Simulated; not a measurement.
# Ta6Sb2, PBE: a self-consistent calculation at fixed positions

Program: an electronic-structure code (development build), plane waves with its own PAW datasets. The cell matches entry 1538657 of the Crystallography Open Database, at 1.007 times its volume per atom.

## Input

Lengths are in Å, energies in eV and positions fractional. Keys for the starting density, mixing and convergence are left out.

```yaml
crystal:
  lattice:
    - [5.27759, 0.0, 0.0]
    - [0.0, 5.27759, 0.0]
    - [0.0, 0.0, 5.27759]
  atoms:
    - { symbol: Ta, position: [0.25, 0.0, 0.5] }
    - { symbol: Ta, position: [0.5, 0.75, 0.0] }
    - { symbol: Ta, position: [0.75, 0.0, 0.5] }
    - { symbol: Ta, position: [0.5, 0.25, 0.0] }
    - { symbol: Ta, position: [0.0, 0.5, 0.75] }
    - { symbol: Ta, position: [0.0, 0.5, 0.25] }
    - { symbol: Sb, position: [0.0, 0.0, 0.0] }
    - { symbol: Sb, position: [0.5, 0.5, 0.5] }
kpoints:
  mp_grid: { grid: [4, 4, 4], shift: [0.5, 0.5, 0.5] }
magnetization:
  spin_polarized: false
scf:
  occupations: { method: fermi_dirac }
  lower_state_search: "off"
hamiltonian:
  pseudopotentials: { kind: paw }
  xc: pbe
basis:
  ecutwfc: 420
```

## Result

- Free energy: -72563.2790 eV per cell, -9070.4099 eV per atom (its zero depends on the PAW datasets)
- Energy extrapolated to zero smearing: -72563.2215 eV per cell
- Valence electrons: 108
- k-points at the start of the run: 4
- Spin: not polarised

Electrons near each atom are the smooth valence density's integral over a sphere (radii in Å: Ta 1.40, Sb 1.40). The spheres may overlap, only waves up to 11 Å⁻¹ are summed, and the values aren't ionic charges.

| Atom | Electrons |
|---|---|
| Ta 1 | 11.35 |
| Ta 2 | 11.35 |
| Ta 3 | 11.35 |
| Ta 4 | 11.35 |
| Ta 5 | 11.35 |
| Ta 6 | 11.35 |
| Sb 7 | 13.42 |
| Sb 8 | 13.42 |

Long-wave Fourier components of the smooth valence density, as its integral over the cell times exp(-iG·r), in electrons:

| h k l | d, Å | Re | Im |
|---|---|---|---|
| 0 1 1 | 3.732 | 4.23 | 0.00 |
| 0 1 -1 | 3.732 | 4.23 | 0.00 |
| 1 0 1 | 3.732 | 4.23 | 0.00 |
| 1 0 -1 | 3.732 | 4.23 | 0.00 |
| 1 1 0 | 3.732 | 4.23 | 0.00 |
| 1 -1 0 | 3.732 | 4.23 | 0.00 |
| 0 0 2 | 2.639 | 27.1 | 0.00 |
| 0 2 0 | 2.639 | 27.1 | 0.00 |
| 2 0 0 | 2.639 | 27.1 | 0.00 |
| 0 1 2 | 2.360 | 18.5 | 0.00 |
| 0 1 -2 | 2.360 | 18.5 | 0.00 |
| 0 2 1 | 2.360 | -18.5 | 0.00 |
| 0 2 -1 | 2.360 | -18.5 | 0.00 |
| 1 0 2 | 2.360 | -18.5 | 0.00 |

This state isn't known to be the ground state.
